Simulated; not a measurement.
# PdRb2Br6, PBE: a self-consistent calculation at fixed positions

Program: an electronic-structure code (development build), plane waves with its own PAW datasets. The cell is a known structure type with other elements put in, then strained and with its atoms displaced. It was generated, and needn't be a real material.

## Input

Lengths are in Å, energies in eV and positions fractional. Keys for the starting density, mixing and convergence are left out.

```yaml
crystal:
  lattice:
    - [0.01456, 5.216452, 5.236013]
    - [5.338741, -0.026899, 5.277472]
    - [5.351662, 5.270831, -0.039819]
  atoms:
    - { symbol: Pd, position: [0.001351, 0.023702, 0.987122] }
    - { symbol: Rb, position: [0.247542, 0.247312, 0.265373] }
    - { symbol: Rb, position: [0.760596, 0.755921, 0.758102] }
    - { symbol: Br, position: [0.758862, 0.29043, 0.18849] }
    - { symbol: Br, position: [0.215296, 0.793202, 0.226719] }
    - { symbol: Br, position: [0.231161, 0.792898, 0.730027] }
    - { symbol: Br, position: [0.783819, 0.214109, 0.747069] }
    - { symbol: Br, position: [0.224888, 0.2576, 0.758186] }
    - { symbol: Br, position: [0.732684, 0.774532, 0.213905] }
kpoints:
  mp_grid: { grid: [3, 3, 3], shift: [0.5, 0.0, 0.0] }
magnetization:
  spin_polarized: false
scf:
  occupations: { method: fermi_dirac }
  lower_state_search: "off"
hamiltonian:
  pseudopotentials: { kind: paw }
  xc: pbe
basis:
  ecutwfc: 420
```

## Result

- Free energy: -30215.0068 eV per cell, -3357.2230 eV per atom (its zero depends on the PAW datasets)
- Energy extrapolated to zero smearing: -30214.9907 eV per cell
- Valence electrons: 78
- k-points at the start of the run: 14
- Spin: not polarised

Electrons near each atom are the smooth valence density's integral over a sphere (radii in Å: Pd 1.40, Rb 1.40, Br 1.40). The spheres may overlap, only waves up to 11 Å⁻¹ are summed, and the values aren't ionic charges.

| Atom | Electrons |
|---|---|
| Pd 1 | 17.34 |
| Rb 2 | 7.44 |
| Rb 3 | 7.45 |
| Br 4 | 6.04 |
| Br 5 | 6.11 |
| Br 6 | 6.01 |
| Br 7 | 6.09 |
| Br 8 | 6.07 |
| Br 9 | 5.99 |

Long-wave Fourier components of the smooth valence density, as its integral over the cell times exp(-iG·r), in electrons:

| h k l | d, Å | Re | Im |
|---|---|---|---|
| 0 0 1 | 6.150 | 19.3 | 1.88 |
| 0 1 0 | 6.130 | 19.6 | -2.46 |
| 1 1 1 | 6.088 | 15.5 | -1.11 |
| 1 0 0 | 6.066 | 20.2 | -0.03 |
| 0 1 1 | 5.338 | 12.4 | 0.61 |
| 1 1 0 | 5.276 | 12.0 | -4.90 |
| 1 0 1 | 5.257 | 12.1 | 6.83 |
| 1 1 2 | 3.755 | 15.8 | -3.64 |
| 1 2 1 | 3.753 | 15.3 | -2.25 |
| 0 1 -1 | 3.753 | 15.0 | -3.92 |
| 1 0 -1 | 3.752 | 16.0 | 0.08 |
| 1 -1 0 | 3.736 | 16.6 | 1.01 |
| 2 1 1 | 3.696 | 15.9 | -4.58 |
| 0 1 2 | 3.220 | 11.3 | -0.34 |

This state isn't known to be the ground state.
